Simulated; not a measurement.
# Fe2W2O8, r2SCAN: a self-consistent calculation at fixed positions

Program: an electronic-structure code (development build), plane waves with its own PAW datasets. The cell matches entry 9008124 of the Crystallography Open Database, at 1.045 times its volume per atom.

## Input

Lengths are in Å, energies in eV and positions fractional. Keys for the starting density, mixing and convergence are left out.

```yaml
crystal:
  lattice:
    - [4.79946368, 0.0, 0.0]
    - [0.0, 5.78675293, 0.0]
    - [0.0, 0.0, 5.02472392]
  atoms:
    - { symbol: Fe, position: [0.5, 0.6744, 0.25] }
    - { symbol: Fe, position: [0.5, 0.3256, 0.75] }
    - { symbol: W, position: [0.0, 0.1799, 0.25] }
    - { symbol: W, position: [0.0, 0.8201, 0.75] }
    - { symbol: O, position: [0.2159, 0.105, 0.566] }
    - { symbol: O, position: [0.7841, 0.105, 0.934] }
    - { symbol: O, position: [0.7841, 0.895, 0.434] }
    - { symbol: O, position: [0.2159, 0.895, 0.066] }
    - { symbol: O, position: [0.2538, 0.3744, 0.1096] }
    - { symbol: O, position: [0.7462, 0.3744, 0.3904] }
    - { symbol: O, position: [0.7462, 0.6256, 0.8904] }
    - { symbol: O, position: [0.2538, 0.6256, 0.6096] }
kpoints:
  mp_grid: { grid: [4, 3, 4], shift: [0.0, 0.0, 0.0] }
magnetization:
  spin_polarized: false
scf:
  occupations: { method: fermi_dirac }
  lower_state_search: "off"
hamiltonian:
  pseudopotentials: { kind: paw }
  xc: r2scan
basis:
  ecutwfc: 500
```

## Result

- Free energy: -34314.5334 eV per cell, -2859.5444 eV per atom (its zero depends on the PAW datasets)
- Energy extrapolated to zero smearing: -34314.5233 eV per cell
- Valence electrons: 108
- k-points at the start of the run: 20
- Spin: not polarised

Electrons near each atom are the smooth valence density's integral over a sphere (radii in Å: Fe 1.40, W 1.40, O 0.95). The spheres may overlap, only waves up to 11 Å⁻¹ are summed, and the values aren't ionic charges.

| Atom | Electrons |
|---|---|
| Fe 1 | 15.30 |
| Fe 2 | 15.30 |
| W 3 | 13.37 |
| W 4 | 13.37 |
| O 5 | 5.77 |
| O 6 | 5.77 |
| O 7 | 5.77 |
| O 8 | 5.77 |
| O 9 | 5.76 |
| O 10 | 5.76 |
| O 11 | 5.76 |
| O 12 | 5.76 |

Long-wave Fourier components of the smooth valence density, as the integral over the cell of the density times exp(-iG·r), in electrons:

| h k l | d, Å | Re | Im |
|---|---|---|---|
| 0 1 0 | 5.787 | -1.51 | 0.00 |
| 1 0 0 | 4.800 | -2.74 | 0.00 |
| 0 1 1 | 3.794 | 2.49 | 0.00 |
| 0 1 -1 | 3.794 | -2.49 | 0.00 |
| 1 1 0 | 3.694 | 22.3 | 0.00 |
| 1 -1 0 | 3.694 | 22.3 | 0.00 |
| 1 1 1 | 2.976 | -31.5 | 0.00 |
| 1 1 -1 | 2.976 | 31.6 | 0.00 |
| 1 -1 1 | 2.976 | 31.5 | 0.00 |
| 1 -1 -1 | 2.976 | -31.6 | 0.00 |
| 0 2 0 | 2.893 | -17.5 | 0.00 |
| 0 0 2 | 2.512 | -18.2 | 0.00 |
| 0 2 1 | 2.507 | -9.32 | 0.00 |
| 0 2 -1 | 2.507 | 9.32 | 0.00 |

This state isn't known to be the ground state. Spin polarisation was switched off, and a magnetic state may lie much lower.
